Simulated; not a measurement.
# B4Ir2I4, a composed functional: a self-consistent calculation at fixed positions

Program: an electronic-structure code (development build), plane waves with its own PAW datasets. The cell is a known structure type with other elements put in, then strained and with its atoms displaced. It was generated, and needn't be a real material.

## Input

Lengths are in Å, energies in eV and positions fractional. Keys for the starting density, mixing and convergence are left out.

```yaml
crystal:
  lattice:
    - [7.383138, -0.134621, 0.162024]
    - [-0.134621, 6.729996, -0.124688]
    - [0.090039, -0.069291, 4.024709]
  atoms:
    - { symbol: B, position: [0.374154, 0.912008, 0.965297] }
    - { symbol: B, position: [0.110955, 0.417282, 0.041207] }
    - { symbol: B, position: [0.615996, 0.106158, 0.996584] }
    - { symbol: B, position: [0.893184, 0.581127, 0.002158] }
    - { symbol: Ir, position: [0.970865, 0.001896, 0.024327] }
    - { symbol: Ir, position: [0.484165, 0.489661, 0.019968] }
    - { symbol: I, position: [0.176586, 0.666589, 0.455692] }
    - { symbol: I, position: [0.275994, 0.156236, 0.576374] }
    - { symbol: I, position: [0.806625, 0.284565, 0.505579] }
    - { symbol: I, position: [0.695298, 0.79381, 0.473847] }
kpoints:
  mp_grid: { grid: [3, 3, 5], shift: [0.0, 0.0, 0.5] }
magnetization:
  spin_polarized: false
scf:
  occupations: { method: fermi_dirac, width: 0.0102 }
  lower_state_search: "off"
hamiltonian:
  pseudopotentials: { kind: paw }
  xc: { exchange: r2scan, correlation: pbe }
basis:
  ecutwfc: 500
```

## Result

- Free energy: -54609.7661 eV per cell, -5460.9766 eV per atom (its zero depends on the PAW datasets)
- Energy extrapolated to zero smearing: -54609.7643 eV per cell
- Valence electrons: 114
- k-points at the start of the run: 23
- Spin: not polarised

Electrons near each atom are the smooth valence density's integral over a sphere (radii in Å: B 1.15, Ir 1.40, I 1.40). The spheres may overlap, only waves up to 11 Å⁻¹ are summed, and the values aren't ionic charges.

| Atom | Electrons |
|---|---|
| B 1 | 2.17 |
| B 2 | 2.32 |
| B 3 | 2.16 |
| B 4 | 2.20 |
| Ir 5 | 15.57 |
| Ir 6 | 15.48 |
| I 7 | 15.04 |
| I 8 | 15.02 |
| I 9 | 15.00 |
| I 10 | 14.98 |

Long-wave Fourier components of the smooth valence density, as its integral over the cell times exp(-iG·r), in electrons:

| h k l | d, Å | Re | Im |
|---|---|---|---|
| 1 0 0 | 7.374 | 4.55 | 1.07 |
| 0 1 0 | 6.723 | 1.41 | -1.10 |
| 1 -1 0 | 5.062 | 15.6 | 4.21 |
| 1 1 0 | 4.879 | 15.1 | 2.08 |
| 0 0 1 | 4.020 | -15.4 | -2.81 |
| 2 0 0 | 3.687 | -12.6 | 1.22 |
| 1 0 1 | 3.595 | 0.46 | -2.92 |
| 0 1 -1 | 3.504 | -9.61 | -5.99 |
| 1 0 -1 | 3.467 | -7.21 | 1.72 |
| 0 1 1 | 3.399 | 7.66 | 2.31 |
| 0 2 0 | 3.362 | -4.58 | -8.17 |
| 2 -1 0 | 3.284 | -24.8 | 2.86 |
| 1 -1 1 | 3.237 | 27.7 | 2.07 |
| 2 1 0 | 3.183 | 16.9 | 6.45 |

This state isn't known to be the ground state.
